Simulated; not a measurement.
# Rh2F6, r2SCAN +U: a self-consistent calculation at fixed positions

Program: an electronic-structure code (development build), plane waves with its own PAW datasets. The cell is a known structure type with other elements put in, at an estimated volume. It was generated, and needn't be a real material.

## Input

Lengths are in Å, energies in eV and positions fractional. Keys for the starting density, mixing and convergence are left out.

```yaml
crystal:
  lattice:
    - [0.0, -2.788626, 4.095159]
    - [2.275056, -1.612612, -4.095159]
    - [3.119703, 1.612612, 4.095159]
  atoms:
    - { symbol: Rh, position: [0.0, 0.0, 0.0] }
    - { symbol: Rh, position: [0.5, 0.5, 0.5] }
    - { symbol: F, position: [0.4, 0.9, 0.75] }
    - { symbol: F, position: [0.1, 0.25, 0.75] }
    - { symbol: F, position: [0.75, 0.6, 0.75] }
    - { symbol: F, position: [0.6, 0.1, 0.25] }
    - { symbol: F, position: [0.9, 0.75, 0.25] }
    - { symbol: F, position: [0.25, 0.4, 0.25] }
kpoints:
  mp_grid: { grid: [5, 5, 4], shift: [0.5, 0.5, 0.0] }
magnetization:
  spin_polarized: true
scf:
  occupations: { method: fermi_dirac }
hamiltonian:
  pseudopotentials: { kind: paw }
  xc: r2scan
  hubbard:
    projectors: all-electron-ortho-atomic
    sites:
      - { species: Rh, l: d, u_eff: 3.06 }
      - { species: F, l: p, u_eff: 0.0 }
    v: [{ species: [Rh, F], l: [d, p], v: 1.18, r_cut: 2.371 }]
basis:
  ecutwfc: 500
```

## Result

- Free energy: -17684.9243 eV per cell, -2210.6155 eV per atom (its zero depends on the PAW datasets)
- Energy extrapolated to zero smearing: -17684.9243 eV per cell
- Valence electrons: 76
- k-points at the start of the run: 33
- Spin: collinear, with every site's spin moment under 0.01 μB

Electrons near each atom are the smooth valence density's integral over a sphere (radii in Å: Rh 1.40, F 0.96). The spheres may overlap, only waves up to 11 Å⁻¹ are summed, and the values aren't ionic charges.

| Atom | Electrons |
|---|---|
| Rh 1 | 16.55 |
| Rh 2 | 16.55 |
| F 3 | 6.75 |
| F 4 | 6.75 |
| F 5 | 6.75 |
| F 6 | 6.75 |
| F 7 | 6.75 |
| F 8 | 6.75 |

Long-wave Fourier components of the smooth valence density, as its integral over the cell times exp(-iG·r), in electrons:

| h k l | d, Å | Re | Im |
|---|---|---|---|
| 1 -1 0 | 3.638 | 25.9 | 0.00 |
| 0 1 -1 | 3.638 | 25.9 | 0.00 |
| 1 0 1 | 3.638 | 25.9 | 0.00 |
| 0 1 1 | 2.679 | 17.2 | 0.00 |
| 1 0 -1 | 2.679 | 17.2 | 0.00 |
| 1 -1 2 | 2.679 | 17.2 | 0.00 |
| 1 -2 1 | 2.477 | 3.33 | 0.00 |
| 1 1 0 | 2.477 | 3.33 | 0.00 |
| 2 -1 1 | 2.477 | 3.33 | 0.00 |
| 0 0 2 | 2.287 | -11.0 | 0.00 |
| 1 -2 0 | 2.178 | -22.2 | 0.00 |
| 1 1 1 | 2.178 | 22.2 | 0.00 |
| 1 1 -1 | 2.178 | -22.2 | 0.00 |
| 1 -2 2 | 2.178 | 22.2 | 0.00 |

This state isn't known to be the ground state.
